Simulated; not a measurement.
# Pd5ZnSe, PBE: a self-consistent calculation at fixed positions

Program: an electronic-structure code (development build), plane waves with its own PAW datasets. The cell is strained, with displaced atoms. It was generated, and needn't be a real material.

## Input

Lengths are in Å, energies in eV and positions fractional. Keys for the starting density, mixing and convergence are left out.

```yaml
crystal:
  lattice:
    - [3.817276, 0.037369, 0.047597]
    - [0.037369, 3.910629, 0.081324]
    - [0.083596, 0.142834, 6.765936]
  atoms:
    - { symbol: Pd, position: [0.501306, 0.985853, 0.738833] }
    - { symbol: Pd, position: [0.031712, 0.498626, 0.731845] }
    - { symbol: Pd, position: [0.483639, 0.953383, 0.278168] }
    - { symbol: Pd, position: [0.009006, 0.512058, 0.2774] }
    - { symbol: Pd, position: [0.961701, 0.998664, 0.997605] }
    - { symbol: Zn, position: [0.489561, 0.495523, 0.985241] }
    - { symbol: Se, position: [0.042429, 0.972205, 0.505086] }
kpoints:
  mp_grid: { grid: [5, 5, 3], shift: [0.5, 0.5, 0.0] }
magnetization:
  spin_polarized: false
scf:
  occupations: { method: fermi_dirac }
  lower_state_search: "off"
hamiltonian:
  pseudopotentials: { kind: paw }
  xc: pbe
basis:
  ecutwfc: 420
```

## Result

- Free energy: -43653.0420 eV per cell, -6236.1489 eV per atom (its zero depends on the PAW datasets)
- Energy extrapolated to zero smearing: -43653.0073 eV per cell
- Valence electrons: 118
- k-points at the start of the run: 38
- Spin: not polarised

Electrons near each atom are the smooth valence density's integral over a sphere (radii in Å: Pd 1.40, Zn 1.40, Se 1.40). The spheres may overlap, only waves up to 11 Å⁻¹ are summed, and the values aren't ionic charges.

| Atom | Electrons |
|---|---|
| Pd 1 | 17.68 |
| Pd 2 | 17.64 |
| Pd 3 | 17.64 |
| Pd 4 | 17.55 |
| Pd 5 | 17.58 |
| Zn 6 | 11.62 |
| Se 7 | 15.73 |

Long-wave Fourier components of the smooth valence density, as its integral over the cell times exp(-iG·r), in electrons:

| h k l | d, Å | Re | Im |
|---|---|---|---|
| 0 0 1 | 6.760 | 4.13 | 2.08 |
| 0 1 0 | 3.908 | 15.8 | 8.15 |
| 1 0 0 | 3.816 | 15.4 | -5.39 |
| 0 1 1 | 3.446 | -3.52 | -2.83 |
| 0 0 2 | 3.380 | -15.7 | 5.37 |
| 1 0 1 | 3.358 | -7.68 | 5.46 |
| 0 1 -1 | 3.324 | -10.4 | -3.23 |
| 1 0 -1 | 3.289 | -8.60 | 6.67 |
| 1 1 0 | 2.756 | -13.5 | 0.92 |
| 1 -1 0 | 2.705 | -14.7 | 3.45 |
| 0 1 2 | 2.611 | 11.6 | -3.69 |
| 1 1 1 | 2.595 | 9.33 | 4.75 |
| 1 0 2 | 2.561 | 11.9 | 0.17 |
| 1 -1 -1 | 2.522 | 15.0 | 5.07 |

This state isn't known to be the ground state.
